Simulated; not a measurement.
# N6La3V2, PBE: a self-consistent calculation at fixed positions

Program: an electronic-structure code (development build), plane waves with its own PAW datasets. The cell is strained, with displaced atoms. It was generated, and needn't be a real material.

## Input

Lengths are in Å, energies in eV and positions fractional. Keys for the starting density, mixing and convergence are left out.

```yaml
crystal:
  lattice:
    - [-0.007595, 3.841941, 0.041975]
    - [3.859273, -0.007595, 0.038518]
    - [1.82614, 1.808527, -9.854425]
  atoms:
    - { symbol: "N", position: [0.912468, 0.411024, 0.176812] }
    - { symbol: "N", position: [0.407246, 0.898572, 0.176173] }
    - { symbol: "N", position: [0.08637, 0.587343, 0.823545] }
    - { symbol: "N", position: [0.583152, 0.097939, 0.830006] }
    - { symbol: La, position: [0.998949, 0.994465, 0.004641] }
    - { symbol: V, position: [0.406251, 0.397991, 0.207167] }
    - { symbol: V, position: [0.596714, 0.609441, 0.796536] }
    - { symbol: "N", position: [0.298767, 0.304858, 0.390864] }
    - { symbol: "N", position: [0.695823, 0.690906, 0.607492] }
    - { symbol: La, position: [0.819256, 0.819063, 0.363027] }
    - { symbol: La, position: [0.177488, 0.181884, 0.641745] }
kpoints:
  mp_grid: { grid: [5, 5, 2], shift: [0.0, 0.0, 0.0] }
magnetization:
  spin_polarized: false
scf:
  occupations: { method: methfessel_paxton, width: 0.0772 }
  lower_state_search: "off"
hamiltonian:
  pseudopotentials: { kind: paw }
  xc: pbe
basis:
  ecutwfc: 420
```

## Result

- Free energy: -26893.1020 eV per cell, -2444.8275 eV per atom (its zero depends on the PAW datasets)
- Energy extrapolated to zero smearing: -26893.1012 eV per cell
- Valence electrons: 89
- k-points at the start of the run: 26
- Spin: not polarised

Electrons near each atom are the smooth valence density's integral over a sphere (radii in Å: N 1.02, La 1.40, V 1.40). The spheres may overlap, only waves up to 11 Å⁻¹ are summed, and the values aren't ionic charges.

| Atom | Electrons |
|---|---|
| N 1 | 4.95 |
| N 2 | 4.95 |
| N 3 | 4.94 |
| N 4 | 4.93 |
| La 5 | 8.35 |
| V 6 | 13.59 |
| V 7 | 13.47 |
| N 8 | 4.88 |
| N 9 | 4.85 |
| La 10 | 8.35 |
| La 11 | 8.33 |

Long-wave Fourier components of the smooth valence density, as its integral over the cell times exp(-iG·r), in electrons:

| h k l | d, Å | Re | Im |
|---|---|---|---|
| 0 0 1 | 9.891 | 5.36 | -0.31 |
| 0 0 2 | 4.946 | -22.1 | 0.30 |
| 0 1 0 | 3.802 | -7.71 | 0.55 |
| 1 0 0 | 3.786 | -7.69 | 0.01 |
| 0 1 1 | 3.773 | -7.04 | 0.35 |
| 1 0 1 | 3.755 | -7.19 | 0.04 |
| 0 1 -1 | 3.360 | 8.34 | 0.14 |
| 1 0 -1 | 3.351 | 7.31 | 0.04 |
| 0 1 2 | 3.302 | 8.75 | 0.06 |
| 0 0 3 | 3.297 | -11.6 | 0.19 |
| 1 0 2 | 3.288 | 8.73 | -0.12 |
| 0 1 -2 | 2.791 | 18.4 | 0.20 |
| 1 0 -2 | 2.787 | 18.3 | 1.01 |
| 0 1 3 | 2.735 | 18.3 | -1.26 |

This state isn't known to be the ground state.
